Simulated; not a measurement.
# Ga2Ni2Lu, a composed functional: a self-consistent calculation at fixed positions

Program: an electronic-structure code (development build), plane waves with its own PAW datasets. The cell is a known structure type with other elements put in, at an estimated volume. It was generated, and needn't be a real material.

## Input

Lengths are in Å, energies in eV and positions fractional. Keys for the starting density, mixing and convergence are left out.

```yaml
crystal:
  lattice:
    - [0.0, 4.013219, 0.0]
    - [4.013219, 0.0, 0.0]
    - [2.006609, 2.006609, -4.87906647]
  atoms:
    - { symbol: Ga, position: [0.375, 0.375, 0.25] }
    - { symbol: Ga, position: [0.625, 0.625, 0.75] }
    - { symbol: Ni, position: [0.75, 0.25, 0.5], spin: 2.0 }
    - { symbol: Ni, position: [0.25, 0.75, 0.5], spin: 2.0 }
    - { symbol: Lu, position: [0.0, 0.0, 0.0] }
kpoints:
  mp_grid: { grid: [5, 5, 4], shift: [0, 0, 0] }
magnetization:
  spin_polarized: true
scf:
  occupations: { method: fermi_dirac, width: 0.1226 }
hamiltonian:
  pseudopotentials: { kind: paw }
  xc:
    exchange: pbe
    correlation: pbe
    exx: { coeff: 0.322, omega: 0.141 }
basis:
  ecutwfc: 420
```

## Result

- Free energy: -33976.6879 eV per cell, -6795.3376 eV per atom (its zero depends on the PAW datasets)
- Energy extrapolated to zero smearing: -33976.6522 eV per cell
- Valence electrons: 87
- k-points at the start of the run: 33
- Spin: collinear
- Total spin moment of the cell: about 1.0 μB

Electrons near each atom are the smooth valence density's integral over a sphere (radii in Å: Ga 1.40, Ni 1.38, Lu 1.40). The spheres may overlap, only waves up to 11 Å⁻¹ are summed, and the values aren't ionic charges. The spin moments are the program's own, from other spheres that don't overlap.

| Atom | Electrons | Spin moment, μB |
|---|---|---|
| Ga 1 | 12.43 | -0.03 |
| Ga 2 | 12.43 | -0.03 |
| Ni 3 | 17.77 | 0.65 |
| Ni 4 | 17.77 | 0.65 |
| Lu 5 | 22.75 | -0.01 |

Long-wave Fourier components of the smooth valence density, as its integral over the cell times exp(-iG·r), in electrons:

| h k l | d, Å | Re | Im |
|---|---|---|---|
| 0 0 1 | 4.879 | -11.1 | 0.00 |
| 0 1 0 | 3.712 | 4.80 | 0.00 |
| 0 1 1 | 3.712 | 4.80 | 0.00 |
| 1 0 0 | 3.712 | 4.80 | 0.00 |
| 1 0 1 | 3.712 | 4.80 | 0.00 |
| 1 1 1 | 2.838 | 7.57 | 0.00 |
| 1 -1 0 | 2.838 | 7.57 | 0.00 |
| 0 1 2 | 2.527 | 26.9 | 0.00 |
| 1 0 2 | 2.527 | 26.9 | 0.00 |
| 0 1 -1 | 2.527 | 26.9 | 0.00 |
| 1 0 -1 | 2.527 | 26.9 | 0.00 |
| 1 1 2 | 2.453 | 39.4 | 0.00 |
| 1 1 0 | 2.453 | 39.4 | 0.00 |
| 1 -1 1 | 2.453 | 39.4 | 0.00 |

This state isn't known to be the ground state.
